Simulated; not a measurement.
# TeBrS3Sb3, PBE with spin-orbit coupling: a self-consistent calculation at fixed positions

Program: an electronic-structure code (development build), plane waves with its own PAW datasets. The cell is a known structure type with other elements put in, then strained and with its atoms displaced. It was generated, and needn't be a real material.

## Input

Lengths are in Å, energies in eV and positions fractional. Keys for the starting density, mixing and convergence are left out.

```yaml
crystal:
  lattice:
    - [3.995211, 2.303861, 3.770194]
    - [-3.989931, 2.311497, 3.759909]
    - [0.009253, -4.608671, 3.760953]
  atoms:
    - { symbol: Te, position: [0.243388, 0.24745, 0.260186] }
    - { symbol: Br, position: [0.575932, 0.567744, 0.565702] }
    - { symbol: S, position: [0.961493, 0.469193, 0.98198] }
    - { symbol: S, position: [0.971992, 0.97547, 0.465107] }
    - { symbol: S, position: [0.461075, 0.971683, 0.979551] }
    - { symbol: Sb, position: [0.761135, 0.19127, 0.775378] }
    - { symbol: Sb, position: [0.779335, 0.763929, 0.197324] }
    - { symbol: Sb, position: [0.197224, 0.769012, 0.768757] }
kpoints:
  mp_grid: { grid: [3, 3, 3], shift: [0.0, 0.5, 0.5] }
magnetization:
  noncollinear: true
  spin_orbit: true
scf:
  occupations: { method: fermi_dirac }
hamiltonian:
  pseudopotentials: { kind: paw_fr }
  xc: pbe
basis:
  ecutwfc: 420
```

## Result

- Free energy: -31927.9799 eV per cell, -3990.9975 eV per atom (its zero depends on the PAW datasets)
- Energy extrapolated to zero smearing: -31927.8928 eV per cell
- Valence electrons: 86
- k-points at the start of the run: 14
- Spin: spinor wavefunctions, with every site's spin moment under 0.01 μB

Electrons near each atom are the smooth valence density's integral over a sphere (radii in Å: Te 1.40, Br 1.40, S 1.32, Sb 1.40). The spheres may overlap, only waves up to 11 Å⁻¹ are summed, and the values aren't ionic charges.

| Atom | Electrons |
|---|---|
| Te 1 | 14.05 |
| Br 2 | 6.23 |
| S 3 | 5.48 |
| S 4 | 5.46 |
| S 5 | 5.44 |
| Sb 6 | 13.12 |
| Sb 7 | 13.18 |
| Sb 8 | 13.10 |

Long-wave Fourier components of the smooth valence density, as its integral over the cell times exp(-iG·r), in electrons:

| h k l | d, Å | Re | Im |
|---|---|---|---|
| 1 0 0 | 5.901 | 7.78 | 2.90 |
| 0 1 0 | 5.897 | 7.20 | 2.74 |
| 0 0 1 | 5.895 | 6.60 | 1.88 |
| 1 0 1 | 4.378 | -1.69 | 1.76 |
| 1 1 0 | 4.376 | -1.86 | 2.43 |
| 0 1 1 | 4.366 | -1.76 | 3.47 |
| 0 1 -1 | 3.996 | 3.70 | -0.05 |
| 1 -1 0 | 3.993 | 3.33 | -1.43 |
| 1 0 -1 | 3.990 | 3.68 | 2.74 |
| 1 1 1 | 3.764 | -12.9 | 40.2 |
| 1 -1 1 | 3.310 | -12.3 | -36.5 |
| 1 1 -1 | 3.308 | -8.57 | -36.0 |
| 1 -1 -1 | 3.301 | -11.5 | 35.6 |
| 2 0 0 | 2.951 | -24.3 | -0.76 |

This state isn't known to be the ground state.
